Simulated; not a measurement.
# PtCs2Cl6, PBE with spin-orbit coupling: a self-consistent calculation at fixed positions

Program: an electronic-structure code (development build), plane waves with its own PAW datasets. The cell is strained, with displaced atoms. It was generated, and needn't be a real material.

## Input

Lengths are in Å, energies in eV and positions fractional. Keys for the starting density, mixing and convergence are left out.

```yaml
crystal:
  lattice:
    - [0.029812, 5.334209, 5.26892]
    - [5.187304, 0.058327, 5.240404]
    - [5.251518, 5.369907, -0.005886]
  atoms:
    - { symbol: Pt, position: [0.063004, 0.004632, 0.980932] }
    - { symbol: Cs, position: [0.246674, 0.208604, 0.265088] }
    - { symbol: Cs, position: [0.781574, 0.730406, 0.751667] }
    - { symbol: Cl, position: [0.727115, 0.276526, 0.201249] }
    - { symbol: Cl, position: [0.22784, 0.778304, 0.225996] }
    - { symbol: Cl, position: [0.24649, 0.732862, 0.843051] }
    - { symbol: Cl, position: [0.798893, 0.178454, 0.753117] }
    - { symbol: Cl, position: [0.218486, 0.221306, 0.767898] }
    - { symbol: Cl, position: [0.769804, 0.786692, 0.256334] }
kpoints:
  mp_grid: { grid: [3, 3, 3], shift: [0.5, 0.0, 0.5] }
magnetization:
  noncollinear: true
  spin_orbit: true
scf:
  occupations: { method: fermi_dirac }
hamiltonian:
  pseudopotentials: { kind: paw_fr }
  xc: pbe
basis:
  ecutwfc: 420
```

## Result

- Free energy: -30393.2018 eV per cell, -3377.0224 eV per atom (its zero depends on the PAW datasets)
- Energy extrapolated to zero smearing: -30393.1999 eV per cell
- Valence electrons: 78
- k-points at the start of the run: 14
- Spin: spinor wavefunctions, with every site's spin moment under 0.01 μB

Electrons near each atom are the smooth valence density's integral over a sphere (radii in Å: Pt 1.40, Cs 1.40, Cl 1.28). The spheres may overlap, only waves up to 11 Å⁻¹ are summed, and the values aren't ionic charges.

| Atom | Electrons |
|---|---|
| Pt 1 | 17.39 |
| Cs 2 | 6.69 |
| Cs 3 | 6.69 |
| Cl 4 | 6.13 |
| Cl 5 | 6.30 |
| Cl 6 | 6.32 |
| Cl 7 | 6.13 |
| Cl 8 | 6.66 |
| Cl 9 | 6.14 |

Long-wave Fourier components of the smooth valence density, as the integral over the cell of the density times exp(-iG·r), in electrons:

| h k l | d, Å | Re | Im |
|---|---|---|---|
| 0 0 1 | 6.116 | 21.4 | 1.07 |
| 1 1 1 | 6.106 | 21.1 | -5.23 |
| 1 0 0 | 6.061 | 19.5 | -5.93 |
| 0 1 0 | 6.017 | 20.8 | 0.17 |
| 1 0 1 | 5.322 | 12.7 | -3.15 |
| 1 1 0 | 5.258 | 13.6 | -6.31 |
| 0 1 1 | 5.204 | 14.0 | 2.57 |
| 1 1 2 | 3.755 | 14.6 | -3.87 |
| 2 1 1 | 3.748 | 9.30 | -8.55 |
| 0 1 -1 | 3.732 | 11.1 | -0.06 |
| 1 0 -1 | 3.711 | 11.1 | -10.7 |
| 1 -1 0 | 3.688 | 12.4 | -5.68 |
| 1 2 1 | 3.686 | 11.6 | 1.69 |
| 2 1 2 | 3.217 | 17.6 | -7.83 |

This state isn't known to be the ground state.
